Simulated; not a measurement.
# MnSb2O6, revPBE +U: a self-consistent calculation at fixed positions

Program: an electronic-structure code (development build), plane waves with its own PAW datasets. The cell matches entry 4342220 of the Crystallography Open Database, at 0.990 times its volume per atom.

## Input

Lengths are in Å, energies in eV and positions fractional. Keys for the starting density, mixing and convergence are left out.

```yaml
crystal:
  lattice:
    - [5.18970388, 0.0, 0.0]
    - [-2.59484696, 4.4944128, 0.0]
    - [0.0, 0.0, 4.64772691]
  atoms:
    - { symbol: Mn, position: [0.0, 0.0, 0.0] }
    - { symbol: Sb, position: [0.33333, 0.66667, 0.5] }
    - { symbol: Sb, position: [0.66667, 0.33333, 0.5] }
    - { symbol: O, position: [0.3565, 0.0, 0.2677] }
    - { symbol: O, position: [0.0, 0.3565, 0.2677] }
    - { symbol: O, position: [0.6435, 0.6435, 0.2677] }
    - { symbol: O, position: [0.0, 0.6435, 0.7323] }
    - { symbol: O, position: [0.6435, 0.0, 0.7323] }
    - { symbol: O, position: [0.3565, 0.3565, 0.7323] }
kpoints:
  mp_grid: { grid: [4, 4, 4], shift: [0.0, 0.0, 0.5] }
magnetization:
  spin_polarized: true
scf:
  occupations: { method: gaussian, width: 0.0191 }
hamiltonian:
  pseudopotentials: { kind: paw }
  xc: revpbe
  hubbard:
    projectors: all-electron-ortho-atomic
    sites: [{ species: Mn, l: d, u_eff: 3.12 }]
basis:
  ecutwfc: 420
```

## Result

- Free energy: -20292.4663 eV per cell, -2254.7185 eV per atom (its zero depends on the PAW datasets)
- Energy extrapolated to zero smearing: -20292.4663 eV per cell
- Valence electrons: 81
- k-points at the start of the run: 32 (the crystal's symmetry wasn't imposed)
- Spin: collinear
- Total spin moment of the cell: about 5.0 μB

Electrons near each atom are the smooth valence density's integral over a sphere (radii in Å: Mn 1.40, Sb 1.40, O 0.95). The spheres may overlap, only waves up to 11 Å⁻¹ are summed, and the values aren't ionic charges. The spin moments are the program's own, from other spheres that don't overlap.

| Atom | Electrons | Spin moment, μB |
|---|---|---|
| Mn 1 | 13.87 | 4.32 |
| Sb 2 | 14.00 | 0.01 |
| Sb 3 | 14.00 | 0.01 |
| O 4 | 5.78 | 0.02 |
| O 5 | 5.78 | 0.02 |
| O 6 | 5.78 | 0.02 |
| O 7 | 5.78 | 0.02 |
| O 8 | 5.78 | 0.02 |
| O 9 | 5.78 | 0.02 |

Eigenvalues of the Hubbard occupation matrices (spin up; spin down):

- Mn 1 3d: 0.99 0.99 1.00 1.00 1.00; 0.01 0.01 0.02 0.08 0.08

Long-wave Fourier components of the smooth valence density, as its integral over the cell times exp(-iG·r), in electrons:

| h k l | d, Å | Re | Im |
|---|---|---|---|
| 0 0 1 | 4.648 | -13.9 | 0.00 |
| 1 0 0 | 4.494 | -1.47 | 0.00 |
| 0 1 0 | 4.494 | -1.47 | 0.00 |
| 1 -1 0 | 4.494 | -1.47 | 0.00 |
| 1 0 1 | 3.231 | 20.1 | 0.00 |
| 1 0 -1 | 3.231 | 20.1 | 0.00 |
| 0 1 1 | 3.231 | 20.1 | 0.00 |
| 0 1 -1 | 3.231 | 20.1 | 0.00 |
| 1 -1 1 | 3.231 | 20.1 | 0.00 |
| 1 -1 -1 | 3.231 | 20.1 | 0.00 |
| 1 1 0 | 2.595 | 12.9 | 0.00 |
| 2 -1 0 | 2.595 | 12.9 | 0.00 |
| 1 -2 0 | 2.595 | 12.9 | 0.00 |
| 0 0 2 | 2.324 | 1.62 | 0.00 |

This state isn't known to be the ground state.
